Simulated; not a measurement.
# Cd8Tm4, PBE +U: a self-consistent calculation at fixed positions

Program: an electronic-structure code (development build), plane waves with its own PAW datasets. The cell is a known structure type with other elements put in, at an estimated volume. It was generated, and needn't be a real material.

## Input

Lengths are in Å, energies in eV and positions fractional. Keys for the starting density, mixing and convergence are left out.

```yaml
crystal:
  lattice:
    - [5.883394, 0.0, 0.0]
    - [-2.941697, 5.095169, 0.0]
    - [0.0, 0.0, 9.614819]
  atoms:
    - { symbol: Cd, position: [0.0, 0.0, 0.0] }
    - { symbol: Cd, position: [0.0, 0.0, 0.5] }
    - { symbol: Tm, position: [0.3333, 0.6667, 0.063] }
    - { symbol: Tm, position: [0.6666, 0.3333, 0.563] }
    - { symbol: Tm, position: [0.3333, 0.6667, 0.437] }
    - { symbol: Tm, position: [0.6667, 0.3334, 0.937] }
    - { symbol: Cd, position: [0.833, 0.666, 0.25] }
    - { symbol: Cd, position: [0.167, 0.833, 0.75] }
    - { symbol: Cd, position: [0.334, 0.167, 0.25] }
    - { symbol: Cd, position: [0.167, 0.334, 0.75] }
    - { symbol: Cd, position: [0.833, 0.167, 0.25] }
    - { symbol: Cd, position: [0.666, 0.833, 0.75] }
kpoints:
  mp_grid: { grid: [4, 4, 2], shift: [0.0, 0.0, 0.0] }
magnetization:
  spin_polarized: false
scf:
  occupations: { method: fermi_dirac }
  lower_state_search: "off"
hamiltonian:
  pseudopotentials: { kind: paw }
  xc: pbe
  hubbard:
    projectors: all-electron-ortho-atomic
    sites: [{ species: Tm, l: f, u_eff: 5.34 }]
basis:
  ecutwfc: 420
```

## Result

- Free energy: -117677.2549 eV per cell, -9806.4379 eV per atom (its zero depends on the PAW datasets)
- Energy extrapolated to zero smearing: -117676.8979 eV per cell
- Valence electrons: 252
- k-points at the start of the run: 14
- Spin: not polarised

Electrons near each atom are the smooth valence density's integral over a sphere (radii in Å: Cd 1.40, Tm 1.40). The spheres may overlap, only waves up to 11 Å⁻¹ are summed, and the values aren't ionic charges.

| Atom | Electrons |
|---|---|
| Cd 1 | 18.81 |
| Cd 2 | 18.81 |
| Tm 3 | 20.84 |
| Tm 4 | 20.84 |
| Tm 5 | 20.84 |
| Tm 6 | 20.84 |
| Cd 7 | 18.80 |
| Cd 8 | 18.80 |
| Cd 9 | 18.80 |
| Cd 10 | 18.80 |
| Cd 11 | 18.80 |
| Cd 12 | 18.80 |

Eigenvalues of the Hubbard occupation matrices (for one spin):

- Tm 3 4f: 0.44 1.00 1.00 1.00 1.00 1.00 1.00
- Tm 4 4f: 0.44 1.00 1.00 1.00 1.00 1.00 1.00
- Tm 5 4f: 0.44 1.00 1.00 1.00 1.00 1.00 1.00
- Tm 6 4f: 0.44 1.00 1.00 1.00 1.00 1.00 1.00

Long-wave Fourier components of the smooth valence density, as its integral over the cell times exp(-iG·r), in electrons:

| h k l | d, Å | Re | Im |
|---|---|---|---|
| 0 1 0 | 5.095 | 12.0 | 0.01 |
| 1 0 0 | 5.095 | 12.0 | -0.01 |
| 1 -1 0 | 5.095 | 12.0 | -0.01 |
| 0 0 2 | 4.807 | -13.2 | 0.00 |
| 1 0 1 | 4.502 | 3.52 | 0.00 |
| 1 0 -1 | 4.502 | -3.50 | 0.01 |
| 0 1 1 | 4.502 | -3.52 | 0.00 |
| 0 1 -1 | 4.502 | 3.50 | 0.01 |
| 1 -1 1 | 4.502 | -3.52 | 0.01 |
| 1 -1 -1 | 4.502 | 3.52 | -0.01 |
| 0 1 2 | 3.497 | -8.93 | 0.00 |
| 0 1 -2 | 3.497 | -8.93 | 0.01 |
| 1 0 2 | 3.497 | -8.93 | 0.00 |
| 1 0 -2 | 3.497 | -8.93 | -0.01 |

This state isn't known to be the ground state.
